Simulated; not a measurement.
# AuLi2Sb, PBE with spin-orbit coupling: a self-consistent calculation at fixed positions

Program: an electronic-structure code (development build), plane waves with its own PAW datasets. The cell is strained, with displaced atoms. It was generated, and needn't be a real material.

## Input

Lengths are in Å, energies in eV and positions fractional. Keys for the starting density, mixing and convergence are left out.

```yaml
crystal:
  lattice:
    - [0.005637, 3.200556, 3.17456]
    - [3.21368, -0.003486, 3.183683]
    - [3.209711, 3.20571, 0.000484]
  atoms:
    - { symbol: Au, position: [0.726533, 0.782099, 0.75413] }
    - { symbol: Li, position: [0.506323, 0.49605, 0.477998] }
    - { symbol: Sb, position: [0.990651, 0.016894, 0.007227] }
    - { symbol: Li, position: [0.224838, 0.293979, 0.244304] }
kpoints:
  mp_grid: { grid: [5, 5, 5], shift: [0.5, 0.0, 0.0] }
magnetization:
  noncollinear: true
  spin_orbit: true
scf:
  occupations: { method: fermi_dirac }
hamiltonian:
  pseudopotentials: { kind: paw_fr }
  xc: pbe
basis:
  ecutwfc: 420
```

## Result

- Free energy: -20085.0842 eV per cell, -5021.2710 eV per atom (its zero depends on the PAW datasets)
- Energy extrapolated to zero smearing: -20085.0792 eV per cell
- Valence electrons: 40
- k-points at the start of the run: 63
- Spin: spinor wavefunctions, with every site's spin moment under 0.01 μB

Electrons near each atom are the smooth valence density's integral over a sphere (radii in Å: Au 1.40, Li 1.40, Sb 1.40). The spheres may overlap, only waves up to 11 Å⁻¹ are summed, and the values aren't ionic charges.

| Atom | Electrons |
|---|---|
| Au 1 | 17.98 |
| Li 2 | 2.82 |
| Sb 3 | 13.29 |
| Li 4 | 2.82 |

Long-wave Fourier components of the smooth valence density, as the integral over the cell of the density times exp(-iG·r), in electrons:

| h k l | d, Å | Re | Im |
|---|---|---|---|
| 0 1 0 | 3.699 | 10.4 | 10.3 |
| 1 1 1 | 3.693 | 7.32 | -12.8 |
| 0 0 1 | 3.692 | 8.73 | 10.9 |
| 1 0 0 | 3.684 | 6.57 | 12.2 |
| 0 1 1 | 3.209 | -2.74 | 2.17 |
| 1 0 1 | 3.205 | -2.86 | -1.57 |
| 1 1 0 | 3.179 | -2.94 | 0.43 |
| 1 1 2 | 2.268 | 18.2 | -1.48 |
| 1 -1 0 | 2.267 | 17.6 | 4.57 |
| 1 2 1 | 2.262 | 17.7 | -3.99 |
| 0 1 -1 | 2.260 | 18.0 | -2.55 |
| 1 0 -1 | 2.255 | 18.1 | 2.06 |
| 2 1 1 | 2.254 | 18.2 | 0.60 |
| 0 2 1 | 1.935 | 1.94 | -6.41 |

This state isn't known to be the ground state.
